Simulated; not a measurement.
# B2Ir3Er, LDA: a self-consistent calculation at fixed positions

Program: an electronic-structure code (development build), plane waves with its own PAW datasets. The cell is strained, with displaced atoms. It was generated, and needn't be a real material.

## Input

Lengths are in Å, energies in eV and positions fractional. Keys for the starting density, mixing and convergence are left out.

```yaml
crystal:
  lattice:
    - [5.551281, 0.081915, 0.022729]
    - [2.704621, -4.713807, 0.010409]
    - [0.053621, 0.000352, -2.999583]
  atoms:
    - { symbol: B, position: [0.355219, 0.346042, 0.985827] }
    - { symbol: B, position: [0.645665, 0.658302, 0.099111] }
    - { symbol: Ir, position: [0.509622, 0.466246, 0.513399] }
    - { symbol: Ir, position: [0.009055, 0.499509, 0.390321] }
    - { symbol: Ir, position: [0.508115, 0.951906, 0.521478] }
    - { symbol: Er, position: [0.01832, 0.942799, 0.018164] }
kpoints:
  mp_grid: { grid: [4, 4, 6], shift: [0.5, 0.0, 0.5] }
magnetization:
  spin_polarized: false
scf:
  occupations: { method: fermi_dirac, width: 0.02 }
  lower_state_search: "off"
hamiltonian:
  pseudopotentials: { kind: paw }
  xc: lda
basis:
  ecutwfc: 420
```

## Result

- Free energy: -47153.0020 eV per cell, -7858.8337 eV per atom (its zero depends on the PAW datasets)
- Energy extrapolated to zero smearing: -47152.9713 eV per cell
- Valence electrons: 79
- k-points at the start of the run: 48
- Spin: not polarised

Electrons near each atom are the smooth valence density's integral over a sphere (radii in Å: B 1.15, Ir 1.40, Er 1.40). The spheres may overlap, only waves up to 11 Å⁻¹ are summed, and the values aren't ionic charges.

| Atom | Electrons |
|---|---|
| B 1 | 3.49 |
| B 2 | 3.81 |
| Ir 3 | 16.71 |
| Ir 4 | 16.39 |
| Ir 5 | 16.43 |
| Er 6 | 20.21 |

Long-wave Fourier components of the smooth valence density, as its integral over the cell times exp(-iG·r), in electrons:

| h k l | d, Å | Re | Im |
|---|---|---|---|
| 1 0 0 | 4.856 | 1.86 | -1.36 |
| 0 1 0 | 4.753 | 0.75 | 7.64 |
| 1 1 0 | 4.731 | 3.00 | 3.84 |
| 0 0 1 | 3.000 | -10.5 | -6.61 |
| 1 -1 0 | 2.788 | 5.62 | -4.96 |
| 2 1 0 | 2.775 | 6.51 | 3.69 |
| 1 2 0 | 2.717 | 6.23 | -0.86 |
| 1 0 1 | 2.566 | 21.9 | -10.5 |
| 1 1 1 | 2.547 | 18.1 | 7.43 |
| 1 0 -1 | 2.538 | 21.6 | 6.01 |
| 0 1 1 | 2.537 | 18.5 | 8.22 |
| 0 1 -1 | 2.537 | 16.5 | -0.92 |
| 1 1 -1 | 2.520 | 17.7 | 0.08 |
| 2 0 0 | 2.428 | 34.7 | -5.45 |

This state isn't known to be the ground state.
